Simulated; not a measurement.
# Yb3Fe, r2SCAN: a self-consistent calculation at fixed positions

Program: an electronic-structure code (development build), plane waves with its own PAW datasets. The cell is a known structure type with other elements put in, at an estimated volume. It was generated, and needn't be a real material.

## Input

Lengths are in Å, energies in eV and positions fractional. Keys for the starting density, mixing and convergence are left out.

```yaml
crystal:
  lattice:
    - [5.00769487, 0.0, 0.0]
    - [0.0, 5.00769487, 0.0]
    - [0.0, 0.0, 5.00769487]
  atoms:
    - { symbol: Yb, position: [0.0, 0.5, 0.5], spin: 1.0 }
    - { symbol: Yb, position: [0.5, 0.0, 0.5], spin: -1.0 }
    - { symbol: Yb, position: [0.5, 0.5, 0.0], spin: 1.0 }
    - { symbol: Fe, position: [0.0, 0.0, 0.0], spin: -4.0 }
kpoints:
  mp_grid: { grid: [4, 4, 4], shift: [0.5, 0.5, 0.5] }
magnetization:
  spin_polarized: true
scf:
  occupations: { method: fermi_dirac }
hamiltonian:
  pseudopotentials: { kind: paw }
  xc: r2scan
basis:
  ecutwfc: 500
```

## Result

- Free energy: -45902.0253 eV per cell, -11475.5063 eV per atom (its zero depends on the PAW datasets)
- Energy extrapolated to zero smearing: -45901.8738 eV per cell
- Valence electrons: 88
- k-points at the start of the run: 32 (the crystal's symmetry wasn't imposed)
- Spin: collinear
- Total spin moment of the cell: about -2.8 μB

Electrons near each atom are the smooth valence density's integral over a sphere (radii in Å: Yb 1.40, Fe 1.40). The spheres may overlap, only waves up to 11 Å⁻¹ are summed, and the values aren't ionic charges. The spin moments are the program's own, from other spheres that don't overlap.

| Atom | Electrons | Spin moment, μB |
|---|---|---|
| Yb 1 | 21.99 | 0.00 |
| Yb 2 | 21.99 | 0.00 |
| Yb 3 | 21.99 | 0.00 |
| Fe 4 | 14.92 | -3.23 |

Long-wave Fourier components of the smooth valence density, as its integral over the cell times exp(-iG·r), in electrons:

| h k l | d, Å | Re | Im |
|---|---|---|---|
| 0 0 1 | 5.008 | -6.43 | 0.00 |
| 0 1 0 | 5.008 | -6.43 | 0.00 |
| 1 0 0 | 5.008 | -6.43 | 0.00 |
| 0 1 1 | 3.541 | -5.50 | 0.00 |
| 0 1 -1 | 3.541 | -5.46 | 0.00 |
| 1 0 1 | 3.541 | -5.50 | 0.00 |
| 1 0 -1 | 3.541 | -5.47 | 0.00 |
| 1 1 0 | 3.541 | -5.46 | 0.00 |
| 1 -1 0 | 3.541 | -5.50 | 0.00 |
| 1 1 1 | 2.891 | 59.2 | 0.00 |
| 1 1 -1 | 2.891 | 59.2 | 0.00 |
| 1 -1 1 | 2.891 | 59.2 | 0.00 |
| 1 -1 -1 | 2.891 | 59.2 | 0.00 |
| 0 0 2 | 2.504 | 54.1 | 0.00 |

This state isn't known to be the ground state.
